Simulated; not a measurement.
# Dy2Sb2O8, LDA: a self-consistent calculation at fixed positions

Program: an electronic-structure code (development build), plane waves with its own PAW datasets. The cell is a known structure type with other elements put in, at an estimated volume. It was generated, and needn't be a real material.

## Input

Lengths are in Å, energies in eV and positions fractional. Keys for the starting density, mixing and convergence are left out.

```yaml
crystal:
  lattice:
    - [-3.60341797, 3.60341797, 3.15108663]
    - [3.60341797, -3.60341797, 3.15108663]
    - [3.60341797, 3.60341797, -3.15108663]
  atoms:
    - { symbol: Dy, position: [0.875, 0.125, 0.75] }
    - { symbol: Dy, position: [0.125, 0.875, 0.25] }
    - { symbol: Sb, position: [0.625, 0.375, 0.25] }
    - { symbol: Sb, position: [0.375, 0.625, 0.75] }
    - { symbol: O, position: [0.2922, 0.2162, 0.076] }
    - { symbol: O, position: [0.2162, 0.6402, 0.924] }
    - { symbol: O, position: [0.6402, 0.2162, 0.424] }
    - { symbol: O, position: [0.2162, 0.2922, 0.576] }
    - { symbol: O, position: [0.7078, 0.7838, 0.924] }
    - { symbol: O, position: [0.7838, 0.7078, 0.424] }
    - { symbol: O, position: [0.3598, 0.7838, 0.576] }
    - { symbol: O, position: [0.7838, 0.3598, 0.076] }
kpoints:
  mp_grid: { grid: [4, 4, 4], shift: [0.5, 0.5, 0.5] }
magnetization:
  spin_polarized: false
scf:
  occupations: { method: methfessel_paxton, width: 0.0452 }
  lower_state_search: "off"
hamiltonian:
  pseudopotentials: { kind: paw }
  xc: lda
basis:
  ecutwfc: 420
```

## Result

- Free energy: -37876.0383 eV per cell, -3156.3365 eV per atom (its zero depends on the PAW datasets)
- Energy extrapolated to zero smearing: -37876.0324 eV per cell
- Valence electrons: 118
- k-points at the start of the run: 11
- Spin: not polarised

Electrons near each atom are the smooth valence density's integral over a sphere (radii in Å: Dy 1.40, Sb 1.40, O 0.95). The spheres may overlap, only waves up to 11 Å⁻¹ are summed, and the values aren't ionic charges.

| Atom | Electrons |
|---|---|
| Dy 1 | 17.74 |
| Dy 2 | 17.74 |
| Sb 3 | 17.75 |
| Sb 4 | 17.75 |
| O 5 | 6.01 |
| O 6 | 6.01 |
| O 7 | 6.01 |
| O 8 | 6.01 |
| O 9 | 6.01 |
| O 10 | 6.01 |
| O 11 | 6.01 |
| O 12 | 6.01 |

Long-wave Fourier components of the smooth valence density, as its integral over the cell times exp(-iG·r), in electrons:

| h k l | d, Å | Re | Im |
|---|---|---|---|
| 0 1 -1 | 4.744 | -1.18 | 0.00 |
| 1 0 0 | 4.744 | 1.18 | 0.00 |
| 0 1 0 | 4.744 | 1.18 | 0.00 |
| 1 0 -1 | 4.744 | 1.18 | 0.00 |
| 1 -1 1 | 3.603 | -56.4 | 0.00 |
| 1 -1 -1 | 3.603 | 56.4 | 0.00 |
| 0 1 1 | 2.869 | -4.87 | 0.00 |
| 0 1 -2 | 2.869 | 4.87 | 0.00 |
| 1 0 1 | 2.869 | 4.87 | 0.00 |
| 1 0 -2 | 2.869 | 4.87 | 0.00 |
| 1 -2 0 | 2.869 | 4.87 | 0.00 |
| 1 -2 1 | 2.869 | 4.87 | 0.00 |
| 2 -1 0 | 2.869 | 4.87 | 0.00 |
| 2 -1 -1 | 2.869 | -4.87 | 0.00 |

This state isn't known to be the ground state.
